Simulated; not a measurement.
# Ag4Na2, r2SCAN: a self-consistent calculation at fixed positions

Program: an electronic-structure code (development build), plane waves with its own PAW datasets. The cell is a slab in vacuum. It was generated, and needn't be a real material.

## Input

Lengths are in Å, energies in eV and positions fractional. Keys for the starting density, mixing and convergence are left out.

```yaml
crystal:
  lattice:
    - [5.588296, 0.0, 0.0]
    - [2.882496, -4.990076, 0.0]
    - [0.0, 0.0, 12.350347]
  atoms:
    - { symbol: Ag, position: [0.740856, 0.617721, 0.08229] }
    - { symbol: Ag, position: [0.689754, 0.250645, 0.056431] }
    - { symbol: Ag, position: [0.822004, 0.922426, 0.265314] }
    - { symbol: Ag, position: [0.225211, 0.695073, 0.093474] }
    - { symbol: Na, position: [0.168303, 0.21787, 0.21741] }
    - { symbol: Na, position: [0.461149, 0.477207, 0.308713] }
kpoints:
  mp_grid: { grid: [4, 4, 1], shift: [0.0, 0.5, 0.0] }
magnetization:
  spin_polarized: false
scf:
  occupations: { method: fermi_dirac, width: 0.1264 }
  lower_state_search: "off"
hamiltonian:
  pseudopotentials: { kind: paw }
  xc: r2scan
basis:
  ecutwfc: 500
```

## Result

- Free energy: -33389.6368 eV per cell, -5564.9395 eV per atom (its zero depends on the PAW datasets)
- Energy extrapolated to zero smearing: -33389.5794 eV per cell
- Valence electrons: 94
- k-points at the start of the run: 8
- Spin: not polarised

Electrons near each atom are the smooth valence density's integral over a sphere (radii in Å: Ag 1.40, Na 1.40). The spheres may overlap, only waves up to 11 Å⁻¹ are summed, and the values aren't ionic charges.

| Atom | Electrons |
|---|---|
| Ag 1 | 18.19 |
| Ag 2 | 18.16 |
| Ag 3 | 17.98 |
| Ag 4 | 18.05 |
| Na 5 | 8.24 |
| Na 6 | 8.24 |

Long-wave Fourier components of the smooth valence density, as its integral over the cell times exp(-iG·r), in electrons:

| h k l | d, Å | Re | Im |
|---|---|---|---|
| 0 0 1 | 12.350 | 45.7 | -60.9 |
| 0 0 2 | 6.175 | -2.01 | -36.2 |
| 0 1 0 | 4.990 | -9.22 | 8.90 |
| 1 1 0 | 4.913 | 19.7 | 15.1 |
| 1 0 0 | 4.839 | -0.96 | 21.0 |
| 0 1 1 | 4.627 | -6.09 | 5.27 |
| 0 1 -1 | 4.627 | -20.3 | 4.65 |
| 1 1 1 | 4.565 | 26.7 | -10.9 |
| 1 1 -1 | 4.565 | -0.69 | 5.72 |
| 1 0 1 | 4.505 | 8.70 | 9.71 |
| 1 0 -1 | 4.505 | -11.7 | 14.7 |
| 0 0 3 | 4.117 | 11.2 | -19.3 |
| 0 1 2 | 3.881 | -8.11 | 11.0 |
| 0 1 -2 | 3.881 | -24.6 | -11.5 |

This state isn't known to be the ground state.
